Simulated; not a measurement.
# Re4Co4Si4, PBE: a self-consistent calculation at fixed positions

Program: an electronic-structure code (development build), plane waves with its own PAW datasets. The cell is a known structure type with other elements put in, then strained and with its atoms displaced. It was generated, and needn't be a real material.

## Input

Lengths are in Å, energies in eV and positions fractional. Keys for the starting density, mixing and convergence are left out.

```yaml
crystal:
  lattice:
    - [5.962582, -0.044745, 0.002671]
    - [-0.025518, 3.486125, 0.005735]
    - [0.003099, 0.011669, 6.911272]
  atoms:
    - { symbol: Re, position: [0.016742, 0.199979, 0.176535] }
    - { symbol: Re, position: [0.447281, 0.745353, 0.695671] }
    - { symbol: Re, position: [0.492537, 0.208169, 0.362715] }
    - { symbol: Re, position: [0.992545, 0.783114, 0.830725] }
    - { symbol: Co, position: [0.160622, 0.182226, 0.581211] }
    - { symbol: Co, position: [0.382993, 0.748623, 0.068133] }
    - { symbol: Co, position: [0.643625, 0.221565, 0.918875] }
    - { symbol: Co, position: [0.839766, 0.705686, 0.436353] }
    - { symbol: Si, position: [0.730728, 0.225504, 0.628262] }
    - { symbol: Si, position: [0.750208, 0.765589, 0.087465] }
    - { symbol: Si, position: [0.258777, 0.201084, 0.898465] }
    - { symbol: Si, position: [0.207444, 0.741976, 0.39418] }
kpoints:
  mp_grid: { grid: [3, 5, 3], shift: [0.5, 0.0, 0.0] }
magnetization:
  spin_polarized: false
scf:
  occupations: { method: fermi_dirac, width: 0.0455 }
  lower_state_search: "off"
hamiltonian:
  pseudopotentials: { kind: paw }
  xc: pbe
basis:
  ecutwfc: 420
```

## Result

- Free energy: -66519.4479 eV per cell, -5543.2873 eV per atom (its zero depends on the PAW datasets)
- Energy extrapolated to zero smearing: -66519.4119 eV per cell
- Valence electrons: 144
- k-points at the start of the run: 23
- Spin: not polarised

Electrons near each atom are the smooth valence density's integral over a sphere (radii in Å: Re 1.40, Co 1.39, Si 1.40). The spheres may overlap, only waves up to 11 Å⁻¹ are summed, and the values aren't ionic charges.

| Atom | Electrons |
|---|---|
| Re 1 | 13.90 |
| Re 2 | 14.11 |
| Re 3 | 13.87 |
| Re 4 | 14.07 |
| Co 5 | 17.77 |
| Co 6 | 17.50 |
| Co 7 | 17.76 |
| Co 8 | 17.27 |
| Si 9 | 4.63 |
| Si 10 | 4.75 |
| Si 11 | 5.01 |
| Si 12 | 4.77 |

Long-wave Fourier components of the smooth valence density, as its integral over the cell times exp(-iG·r), in electrons:

| h k l | d, Å | Re | Im |
|---|---|---|---|
| 0 0 1 | 6.911 | -0.32 | 5.46 |
| 1 0 0 | 5.962 | -3.72 | -3.62 |
| 1 0 1 | 4.516 | -8.69 | 0.59 |
| 1 0 -1 | 4.512 | -13.3 | 3.66 |
| 0 1 0 | 3.486 | 12.3 | 1.58 |
| 0 0 2 | 3.456 | 14.6 | 3.44 |
| 0 1 1 | 3.116 | -2.25 | 5.22 |
| 0 1 -1 | 3.108 | 5.38 | -0.33 |
| 1 -1 0 | 3.029 | 2.60 | -5.49 |
| 1 0 2 | 2.991 | -33.7 | 0.97 |
| 1 1 0 | 2.990 | 1.25 | -6.16 |
| 1 0 -2 | 2.989 | 25.8 | 6.68 |
| 2 0 0 | 2.981 | 14.0 | 4.48 |
| 1 -1 -1 | 2.777 | -30.2 | 13.3 |

This state isn't known to be the ground state.
